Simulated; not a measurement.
# Tl2N6C8, PBE: a self-consistent calculation at fixed positions

Program: an electronic-structure code (development build), plane waves with its own PAW datasets. The cell is a known structure type with other elements put in, at an estimated volume. It was generated, and needn't be a real material.

## Input

Lengths are in Å, energies in eV and positions fractional. Keys for the starting density, mixing and convergence are left out.

```yaml
crystal:
  lattice:
    - [0.0, 0.0, 6.593128]
    - [4.235536, -5.134656, 3.296564]
    - [4.235536, 5.134656, -3.296564]
  atoms:
    - { symbol: Tl, position: [0.20205, 0.60265, 0.89735] }
    - { symbol: Tl, position: [0.90735, 0.39735, 0.10265] }
    - { symbol: "N", position: [0.3463, 0.7356, 0.7644] }
    - { symbol: "N", position: [0.3175, 0.2644, 0.2356] }
    - { symbol: C, position: [0.4422, 0.7966, 0.7034] }
    - { symbol: C, position: [0.5354, 0.2034, 0.2966] }
    - { symbol: "N", position: [0.0289, 0.7885, 0.1545] }
    - { symbol: "N", position: [0.6629, 0.2115, 0.8455] }
    - { symbol: "N", position: [0.0289, 0.3455, 0.7115] }
    - { symbol: "N", position: [0.6629, 0.6545, 0.2885] }
    - { symbol: C, position: [0.9298, 0.9415, 0.2539] }
    - { symbol: C, position: [0.6174, 0.0585, 0.7461] }
    - { symbol: C, position: [0.9298, 0.2461, 0.5585] }
    - { symbol: C, position: [0.6174, 0.7539, 0.4415] }
    - { symbol: C, position: [0.8003, 0.1292, 0.3708] }
    - { symbol: C, position: [0.5587, 0.8708, 0.6292] }
kpoints:
  mp_grid: { grid: [3, 3, 3], shift: [0.0, 0.5, 0.5] }
magnetization:
  spin_polarized: false
scf:
  occupations: { method: fermi_dirac, width: 0.0469 }
  lower_state_search: "off"
hamiltonian:
  pseudopotentials: { kind: paw }
  xc: pbe
basis:
  ecutwfc: 420
```

## Result

- Free energy: -27189.6478 eV per cell, -1699.3530 eV per atom (its zero depends on the PAW datasets)
- Energy extrapolated to zero smearing: -27189.6478 eV per cell
- Valence electrons: 88
- k-points at the start of the run: 8
- Spin: not polarised

Electrons near each atom are the smooth valence density's integral over a sphere (radii in Å: Tl 1.40, N 1.02, C 1.06). The spheres may overlap, only waves up to 11 Å⁻¹ are summed, and the values aren't ionic charges.

| Atom | Electrons |
|---|---|
| Tl 1 | 11.34 |
| Tl 2 | 11.34 |
| N 3 | 5.21 |
| N 4 | 5.21 |
| C 5 | 4.66 |
| C 6 | 4.66 |
| N 7 | 5.22 |
| N 8 | 5.22 |
| N 9 | 5.22 |
| N 10 | 5.22 |
| C 11 | 4.68 |
| C 12 | 4.68 |
| C 13 | 4.68 |
| C 14 | 4.68 |
| C 15 | 4.48 |
| C 16 | 4.48 |

Long-wave Fourier components of the smooth valence density, as its integral over the cell times exp(-iG·r), in electrons:

| h k l | d, Å | Re | Im |
|---|---|---|---|
| 0 0 1 | 6.535 | 8.20 | 0.00 |
| 0 1 0 | 6.535 | -8.20 | 0.00 |
| 1 0 0 | 5.548 | 4.37 | 5.11 |
| 1 1 -1 | 5.548 | 4.37 | 5.11 |
| 0 1 -1 | 5.135 | -8.08 | 0.00 |
| 0 1 1 | 4.236 | -19.1 | 0.00 |
| 1 0 1 | 3.655 | 19.9 | -15.1 |
| 1 1 -2 | 3.655 | 19.9 | -15.1 |
| 1 2 -1 | 3.655 | -19.9 | 15.1 |
| 1 -1 0 | 3.655 | -19.9 | 15.1 |
| 1 0 -2 | 3.367 | 4.60 | 12.9 |
| 1 1 1 | 3.367 | 4.60 | 12.9 |
| 1 2 0 | 3.367 | 4.60 | 12.9 |
| 1 -1 -1 | 3.367 | 4.60 | 12.9 |

This state isn't known to be the ground state.
